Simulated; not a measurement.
# MgTe3, r2SCAN: a self-consistent calculation at fixed positions

Program: an electronic-structure code (development build), plane waves with its own PAW datasets. The system is an isolated atom, molecule or cluster in a periodic box.

## Input

Lengths are in Å, energies in eV and positions fractional. Keys for the starting density, mixing and convergence are left out.

```yaml
crystal:
  lattice:
    - [14.12998, 0.0, 0.0]
    - [0.0, 12.154763, 0.0]
    - [0.0, 0.0, 11.574873]
  atoms:
    - { symbol: Mg, position: [0.460709156, 0.48010262, 0.398492202] }
    - { symbol: Te, position: [0.326433343, 0.620519422, 0.480712265] }
    - { symbol: Te, position: [0.572640196, 0.532859662, 0.571013017] }
    - { symbol: Te, position: [0.673566657, 0.379480578, 0.601507798] }
kpoints:
  mp_grid: { grid: [1, 1, 1], shift: [0.0, 0.0, 0.0] }
magnetization:
  spin_polarized: false
scf:
  occupations: { method: fermi_dirac }
  lower_state_search: "off"
hamiltonian:
  pseudopotentials: { kind: paw }
  xc: r2scan
basis:
  ecutwfc: 500
```

## Result

- Free energy: -22907.4404 eV per cell, -5726.8601 eV per atom (its zero depends on the PAW datasets)
- Energy extrapolated to zero smearing: -22907.3371 eV per cell
- Valence electrons: 58
- k-points at the start of the run: 1
- Spin: not polarised

Electrons near each atom are the smooth valence density's integral over a sphere (radii in Å: Mg 1.40, Te 1.40). The spheres may overlap, only waves up to 11 Å⁻¹ are summed, and the values aren't ionic charges.

| Atom | Electrons |
|---|---|
| Mg 1 | 8.79 |
| Te 2 | 13.98 |
| Te 3 | 14.25 |
| Te 4 | 14.22 |

Long-wave Fourier components of the smooth valence density, as its integral over the cell times exp(-iG·r), in electrons:

| h k l | d, Å | Re | Im |
|---|---|---|---|
| 1 0 0 | 14.130 | -37.5 | 4.34 |
| 0 1 0 | 12.155 | -46.9 | 2.21 |
| 0 0 1 | 11.575 | -49.2 | 8.41 |
| 1 1 0 | 9.215 | 48.8 | -5.87 |
| 1 -1 0 | 9.215 | 15.2 | -2.24 |
| 1 0 1 | 8.954 | 18.0 | -5.30 |
| 1 0 -1 | 8.954 | 45.4 | 2.42 |
| 0 1 1 | 8.382 | 45.2 | -9.91 |
| 0 1 -1 | 8.382 | 34.3 | 2.14 |
| 1 1 1 | 7.209 | -32.4 | 10.8 |
| 1 1 -1 | 7.209 | -50.5 | -1.98 |
| 1 -1 1 | 7.209 | -0.35 | -1.56 |
| 1 -1 -1 | 7.209 | -24.8 | 0.45 |
| 2 0 0 | 7.065 | -0.05 | -6.97 |

This state isn't known to be the ground state.
